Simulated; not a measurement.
# Ce2Si2Au2, PBE: a self-consistent calculation at fixed positions

Program: an electronic-structure code (development build), plane waves with its own PAW datasets. The cell is a known structure type with other elements put in, then strained and with its atoms displaced. It was generated, and needn't be a real material.

## Input

Lengths are in Å, energies in eV and positions fractional. Keys for the starting density, mixing and convergence are left out.

```yaml
crystal:
  lattice:
    - [2.194169, 3.805651, 0.041579]
    - [-2.26554, 3.846858, 0.03622]
    - [0.008749, 0.07332, 7.411185]
  atoms:
    - { symbol: Ce, position: [0.044275, 0.009152, 0.032684] }
    - { symbol: Ce, position: [0.937438, 0.040535, 0.549251] }
    - { symbol: Si, position: [0.715585, 0.595999, 0.758119] }
    - { symbol: Si, position: [0.352291, 0.377687, 0.292953] }
    - { symbol: Au, position: [0.678534, 0.66179, 0.229096] }
    - { symbol: Au, position: [0.314134, 0.396632, 0.724184] }
kpoints:
  mp_grid: { grid: [5, 5, 3], shift: [0.5, 0.0, 0.5] }
magnetization:
  spin_polarized: false
scf:
  occupations: { method: fermi_dirac }
  lower_state_search: "off"
hamiltonian:
  pseudopotentials: { kind: paw }
  xc: pbe
basis:
  ecutwfc: 420
```

## Result

- Free energy: -40724.0796 eV per cell, -6787.3466 eV per atom (its zero depends on the PAW datasets)
- Energy extrapolated to zero smearing: -40723.8878 eV per cell
- Valence electrons: 70
- k-points at the start of the run: 38
- Spin: not polarised

Electrons near each atom are the smooth valence density's integral over a sphere (radii in Å: Ce 1.40, Si 1.40, Au 1.40). The spheres may overlap, only waves up to 11 Å⁻¹ are summed, and the values aren't ionic charges.

| Atom | Electrons |
|---|---|
| Ce 1 | 9.37 |
| Ce 2 | 9.52 |
| Si 3 | 3.72 |
| Si 4 | 3.42 |
| Au 5 | 18.06 |
| Au 6 | 18.22 |

Long-wave Fourier components of the smooth valence density, as the integral over the cell of the density times exp(-iG·r), in electrons:

| h k l | d, Å | Re | Im |
|---|---|---|---|
| 0 0 1 | 7.410 | -0.99 | 1.05 |
| 0 1 0 | 3.884 | -8.75 | 1.18 |
| 1 1 0 | 3.825 | 0.60 | 0.62 |
| 1 0 0 | 3.822 | -0.97 | 0.87 |
| 0 0 2 | 3.705 | -18.7 | -13.0 |
| 0 1 1 | 3.451 | 18.6 | 1.00 |
| 0 1 -1 | 3.429 | -15.9 | 7.22 |
| 1 1 1 | 3.427 | -21.6 | -2.50 |
| 1 0 1 | 3.414 | 20.3 | 1.93 |
| 1 0 -1 | 3.380 | -18.9 | -1.26 |
| 1 1 -1 | 3.372 | 20.3 | -10.4 |
| 0 1 2 | 2.692 | 20.5 | -3.27 |
| 1 1 2 | 2.688 | 14.7 | -3.06 |
| 1 0 2 | 2.677 | 14.7 | -1.13 |

This state isn't known to be the ground state. Spin polarisation was switched off, and a magnetic state may lie much lower.
